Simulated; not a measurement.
# Rh3Pa, BLYP with spin-orbit coupling: a self-consistent calculation at fixed positions

Program: an electronic-structure code (development build), plane waves with its own PAW datasets. The cell matches entry 1523566 of the Crystallography Open Database, at 1.027 times its volume per atom.

## Input

Lengths are in Å, energies in eV and positions fractional. Keys for the starting density, mixing and convergence are left out.

```yaml
crystal:
  lattice:
    - [4.073261, 0.0, 0.0]
    - [0.0, 4.073261, 0.0]
    - [0.0, 0.0, 4.073261]
  atoms:
    - { symbol: Rh, position: [0.0, 0.5, 0.5] }
    - { symbol: Rh, position: [0.5, 0.0, 0.5] }
    - { symbol: Rh, position: [0.5, 0.5, 0.0] }
    - { symbol: Pa, position: [0.0, 0.0, 0.0] }
kpoints:
  mp_grid: { grid: [5, 5, 5], shift: [0.5, 0.5, 0.5] }
magnetization:
  noncollinear: true
  spin_orbit: true
scf:
  occupations: { method: fermi_dirac }
hamiltonian:
  pseudopotentials: { kind: paw_fr }
  xc: blyp
basis:
  ecutwfc: 420
```

## Result

- Free energy: -33020.3284 eV per cell, -8255.0821 eV per atom (its zero depends on the PAW datasets)
- Energy extrapolated to zero smearing: -33020.2681 eV per cell
- Valence electrons: 64
- k-points at the start of the run: 10
- Spin: spinor wavefunctions, with every site's spin moment under 0.01 μB

Electrons near each atom are the smooth valence density's integral over a sphere (radii in Å: Rh 1.40, Pa 1.40). The spheres may overlap, only waves up to 11 Å⁻¹ are summed, and the values aren't ionic charges.

| Atom | Electrons |
|---|---|
| Rh 1 | 16.40 |
| Rh 2 | 16.40 |
| Rh 3 | 16.40 |
| Pa 4 | 9.90 |

Long-wave Fourier components of the smooth valence density, as its integral over the cell times exp(-iG·r), in electrons:

| h k l | d, Å | Re | Im |
|---|---|---|---|
| 0 0 1 | 4.073 | -5.87 | 0.00 |
| 0 1 0 | 4.073 | -5.87 | 0.00 |
| 1 0 0 | 4.073 | -5.87 | 0.00 |
| 0 1 1 | 2.880 | -6.02 | 0.00 |
| 0 1 -1 | 2.880 | -6.02 | 0.00 |
| 1 0 1 | 2.880 | -6.02 | 0.00 |
| 1 0 -1 | 2.880 | -6.02 | 0.00 |
| 1 1 0 | 2.880 | -6.02 | 0.00 |
| 1 -1 0 | 2.880 | -6.02 | 0.00 |
| 1 1 1 | 2.352 | 27.8 | 0.00 |
| 1 1 -1 | 2.352 | 27.8 | 0.00 |
| 1 -1 1 | 2.352 | 27.8 | 0.00 |
| 1 -1 -1 | 2.352 | 27.8 | 0.00 |
| 0 0 2 | 2.037 | 22.3 | 0.00 |

This state isn't known to be the ground state.
